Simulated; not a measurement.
# SbPtTm, PBE: a self-consistent calculation at fixed positions

Program: an electronic-structure code (development build), plane waves with its own PAW datasets. The cell is a crystal's, with a point defect. It was generated, and needn't be a real material.

## Input

Lengths are in Å, energies in eV and positions fractional. Keys for the starting density, mixing and convergence are left out.

```yaml
crystal:
  lattice:
    - [-0.020801, 3.078218, 3.148254]
    - [3.257834, -0.062208, 3.189661]
    - [3.226907, 3.088699, -0.031281]
  atoms:
    - { symbol: Sb, position: [0.018857, 0.959258, 0.026509] }
    - { symbol: Pt, position: [0.501704, 0.460092, 0.480547] }
    - { symbol: Tm, position: [0.30975, 0.245822, 0.197407] }
kpoints:
  mp_grid: { grid: [5, 5, 5], shift: [0.5, 0.5, 0.0] }
magnetization:
  spin_polarized: false
scf:
  occupations: { method: fermi_dirac }
  lower_state_search: "off"
hamiltonian:
  pseudopotentials: { kind: paw }
  xc: pbe
basis:
  ecutwfc: 420
```

## Result

- Free energy: -31918.6386 eV per cell, -10639.5462 eV per atom (its zero depends on the PAW datasets)
- Energy extrapolated to zero smearing: -31918.4680 eV per cell
- Valence electrons: 56
- k-points at the start of the run: 63
- Spin: not polarised

Electrons near each atom are the smooth valence density's integral over a sphere (radii in Å: Sb 1.40, Pt 1.40, Tm 1.40). The spheres may overlap, only waves up to 11 Å⁻¹ are summed, and the values aren't ionic charges.

| Atom | Electrons |
|---|---|
| Sb 1 | 13.34 |
| Pt 2 | 17.07 |
| Tm 3 | 21.45 |

Long-wave Fourier components of the smooth valence density, as the integral over the cell of the density times exp(-iG·r), in electrons:

| h k l | d, Å | Re | Im |
|---|---|---|---|
| 0 1 0 | 3.727 | -1.97 | -18.2 |
| 0 0 1 | 3.680 | 3.20 | -19.8 |
| 1 0 0 | 3.662 | -8.95 | -17.3 |
| 1 1 1 | 3.630 | -1.30 | 12.6 |
| 0 1 1 | 3.252 | 4.80 | -0.68 |
| 1 1 0 | 3.184 | 4.99 | 9.65 |
| 1 0 1 | 3.114 | 3.84 | -0.57 |
| 1 2 1 | 2.279 | 26.0 | 6.15 |
| 1 0 -1 | 2.272 | 24.4 | -9.14 |
| 1 -1 0 | 2.268 | 25.7 | -9.54 |
| 0 1 -1 | 2.252 | 26.1 | -0.12 |
| 1 1 2 | 2.231 | 25.4 | 6.18 |
| 2 1 1 | 2.201 | 25.1 | -3.22 |
| 0 2 1 | 1.964 | -3.91 | 8.78 |

This state isn't known to be the ground state. Spin polarisation was switched off, and a magnetic state may lie much lower.
